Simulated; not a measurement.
# F2Cd2Cs2Se6, r2SCAN: a self-consistent calculation at fixed positions

Program: an electronic-structure code (development build), plane waves with its own PAW datasets. The cell is a known structure type with other elements put in, then strained and with its atoms displaced. It was generated, and needn't be a real material.

## Input

Lengths are in Å, energies in eV and positions fractional. Keys for the starting density, mixing and convergence are left out.

```yaml
crystal:
  lattice:
    - [4.203277, 0.008335, -0.024064]
    - [2.086673, -7.526136, -0.007576]
    - [0.062643, 0.006461, -10.928971]
  atoms:
    - { symbol: F, position: [0.017125, 0.995375, 0.993666] }
    - { symbol: F, position: [0.027597, 0.989271, 0.495474] }
    - { symbol: Cd, position: [0.471075, 0.078725, 0.750537] }
    - { symbol: Cd, position: [0.548541, 0.917568, 0.253122] }
    - { symbol: Cs, position: [0.74698, 0.525937, 0.742751] }
    - { symbol: Cs, position: [0.27147, 0.488148, 0.248388] }
    - { symbol: Se, position: [0.043608, 0.869789, 0.746933] }
    - { symbol: Se, position: [0.936146, 0.125165, 0.253712] }
    - { symbol: Se, position: [0.356367, 0.255568, 0.942613] }
    - { symbol: Se, position: [0.645157, 0.74856, 0.443352] }
    - { symbol: Se, position: [0.62918, 0.752237, 0.058283] }
    - { symbol: Se, position: [0.386604, 0.234066, 0.557198] }
kpoints:
  mp_grid: { grid: [5, 3, 2], shift: [0.0, 0.5, 0.5] }
magnetization:
  spin_polarized: false
scf:
  occupations: { method: fermi_dirac }
  lower_state_search: "off"
hamiltonian:
  pseudopotentials: { kind: paw }
  xc: r2scan
basis:
  ecutwfc: 500
```

## Result

- Free energy: -62392.8096 eV per cell, -5199.4008 eV per atom (its zero depends on the PAW datasets)
- Energy extrapolated to zero smearing: -62392.5117 eV per cell
- Valence electrons: 168
- k-points at the start of the run: 15
- Spin: not polarised

Electrons near each atom are the smooth valence density's integral over a sphere (radii in Å: F 0.96, Cd 1.40, Cs 1.40, Se 1.40). The spheres may overlap, only waves up to 11 Å⁻¹ are summed, and the values aren't ionic charges.

| Atom | Electrons |
|---|---|
| F 1 | 6.51 |
| F 2 | 6.52 |
| Cd 3 | 18.94 |
| Cd 4 | 18.94 |
| Cs 5 | 6.71 |
| Cs 6 | 6.69 |
| Se 7 | 14.84 |
| Se 8 | 14.82 |
| Se 9 | 14.74 |
| Se 10 | 14.78 |
| Se 11 | 14.76 |
| Se 12 | 14.78 |

Long-wave Fourier components of the smooth valence density, as its integral over the cell times exp(-iG·r), in electrons:

| h k l | d, Å | Re | Im |
|---|---|---|---|
| 0 0 1 | 10.928 | -1.31 | 0.04 |
| 0 1 0 | 7.530 | 53.3 | 2.08 |
| 0 1 -1 | 6.204 | -17.3 | -0.92 |
| 0 1 1 | 6.197 | 13.4 | -0.26 |
| 0 0 2 | 5.464 | -19.7 | 0.93 |
| 0 1 -2 | 4.425 | -24.1 | -1.24 |
| 0 1 2 | 4.420 | -22.4 | 0.32 |
| 1 0 0 | 4.053 | -29.1 | 2.75 |
| 1 1 0 | 4.044 | -34.0 | 2.70 |
| 1 0 1 | 3.814 | 20.3 | -1.94 |
| 1 1 1 | 3.806 | -21.8 | -1.81 |
| 1 0 -1 | 3.786 | -19.2 | -2.63 |
| 1 1 -1 | 3.780 | 21.8 | 0.52 |
| 0 2 0 | 3.765 | -13.3 | -0.70 |

This state isn't known to be the ground state.
